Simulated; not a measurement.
# Ag8Be16, a composed functional: a self-consistent calculation at fixed positions

Program: an electronic-structure code (development build), plane waves with its own PAW datasets. The cell is strained, with displaced atoms. It was generated, and needn't be a real material.

## Input

Lengths are in Å, energies in eV and positions fractional. Keys for the starting density, mixing and convergence are left out.

```yaml
crystal:
  lattice:
    - [-6.196953, -0.01356, -0.016164]
    - [0.016164, -0.01187, 6.305298]
    - [3.103955, 6.369107, -3.156438]
  atoms:
    - { symbol: Ag, position: [0.996782, 0.988236, 0.970611] }
    - { symbol: Ag, position: [0.498214, 0.511984, 0.034846] }
    - { symbol: Ag, position: [0.739924, 0.212461, 0.485166] }
    - { symbol: Ag, position: [0.2407, 0.697164, 0.474185] }
    - { symbol: Ag, position: [0.882275, 0.370391, 0.226034] }
    - { symbol: Ag, position: [0.322474, 0.845836, 0.25926] }
    - { symbol: Ag, position: [0.629177, 0.598639, 0.71782] }
    - { symbol: Ag, position: [0.105621, 0.135967, 0.728922] }
    - { symbol: Be, position: [0.69627, 0.946479, 0.646339] }
    - { symbol: Be, position: [0.194361, 0.482576, 0.627258] }
    - { symbol: Be, position: [0.937199, 0.671634, 0.130181] }
    - { symbol: Be, position: [0.412956, 0.160617, 0.100031] }
    - { symbol: Be, position: [0.81877, 0.268292, 0.862647] }
    - { symbol: Be, position: [0.355179, 0.787932, 0.881184] }
    - { symbol: Be, position: [0.551101, 0.586156, 0.385219] }
    - { symbol: Be, position: [0.056103, 0.062558, 0.331473] }
    - { symbol: Be, position: [0.812977, 0.766413, 0.348378] }
    - { symbol: Be, position: [0.3648, 0.353487, 0.399988] }
    - { symbol: Be, position: [0.535863, 0.033999, 0.875896] }
    - { symbol: Be, position: [0.065861, 0.583746, 0.886885] }
    - { symbol: Be, position: [0.91738, 0.728467, 0.625434] }
    - { symbol: Be, position: [0.455479, 0.204851, 0.652095] }
    - { symbol: Be, position: [0.751181, 0.92659, 0.139167] }
    - { symbol: Be, position: [0.151466, 0.406469, 0.128145] }
kpoints:
  mp_grid: { grid: [3, 3, 3], shift: [0.0, 0.0, 0.5] }
magnetization:
  spin_polarized: false
scf:
  occupations: { method: fermi_dirac }
  lower_state_search: "off"
hamiltonian:
  pseudopotentials: { kind: paw }
  xc: { exchange: r2scan, correlation: pbe }
basis:
  ecutwfc: 500
```

## Result

- Free energy: -62314.8334 eV per cell, -2596.4514 eV per atom (its zero depends on the PAW datasets)
- Energy extrapolated to zero smearing: -62314.7928 eV per cell
- Valence electrons: 184
- k-points at the start of the run: 14
- Spin: not polarised

Electrons near each atom are the smooth valence density's integral over a sphere (radii in Å: Ag 1.40, Be 1.31). The spheres may overlap, only waves up to 11 Å⁻¹ are summed, and the values aren't ionic charges.

| Atom | Electrons |
|---|---|
| Ag 1 | 18.57 |
| Ag 2 | 18.41 |
| Ag 3 | 18.37 |
| Ag 4 | 18.72 |
| Ag 5 | 18.58 |
| Ag 6 | 18.54 |
| Ag 7 | 18.54 |
| Ag 8 | 18.41 |
| Be 9 | 2.50 |
| Be 10 | 2.25 |
| Be 11 | 2.60 |
| Be 12 | 2.09 |
| Be 13 | 2.45 |
| Be 14 | 2.30 |
| Be 15 | 2.51 |
| Be 16 | 2.33 |
| Be 17 | 2.40 |
| Be 18 | 2.59 |
| Be 19 | 2.22 |
| Be 20 | 2.14 |
| Be 21 | 2.35 |
| Be 22 | 2.08 |
| Be 23 | 2.37 |
| Be 24 | 2.60 |

Long-wave Fourier components of the smooth valence density, as its integral over the cell times exp(-iG·r), in electrons:

| h k l | d, Å | Re | Im |
|---|---|---|---|
| 0 0 1 | 6.356 | -3.83 | -5.11 |
| 0 1 -1 | 5.657 | -4.27 | -7.46 |
| 0 1 0 | 5.640 | -6.15 | 1.90 |
| 1 0 -1 | 5.580 | 10.6 | -0.97 |
| 1 0 0 | 5.561 | 6.61 | -1.21 |
| 1 -1 0 | 4.431 | 1.01 | 6.85 |
| 1 1 -1 | 4.408 | -2.36 | 1.16 |
| 1 -1 -1 | 3.636 | 44.7 | -58.4 |
| 1 -1 1 | 3.634 | 44.2 | 48.2 |
| 1 1 -2 | 3.632 | 52.9 | 51.4 |
| 1 1 0 | 3.613 | 59.9 | -39.6 |
| 0 1 -2 | 3.523 | 6.92 | -13.7 |
| 0 1 1 | 3.511 | 6.45 | 5.79 |
| 1 0 -2 | 3.505 | -14.0 | -4.71 |

This state isn't known to be the ground state.
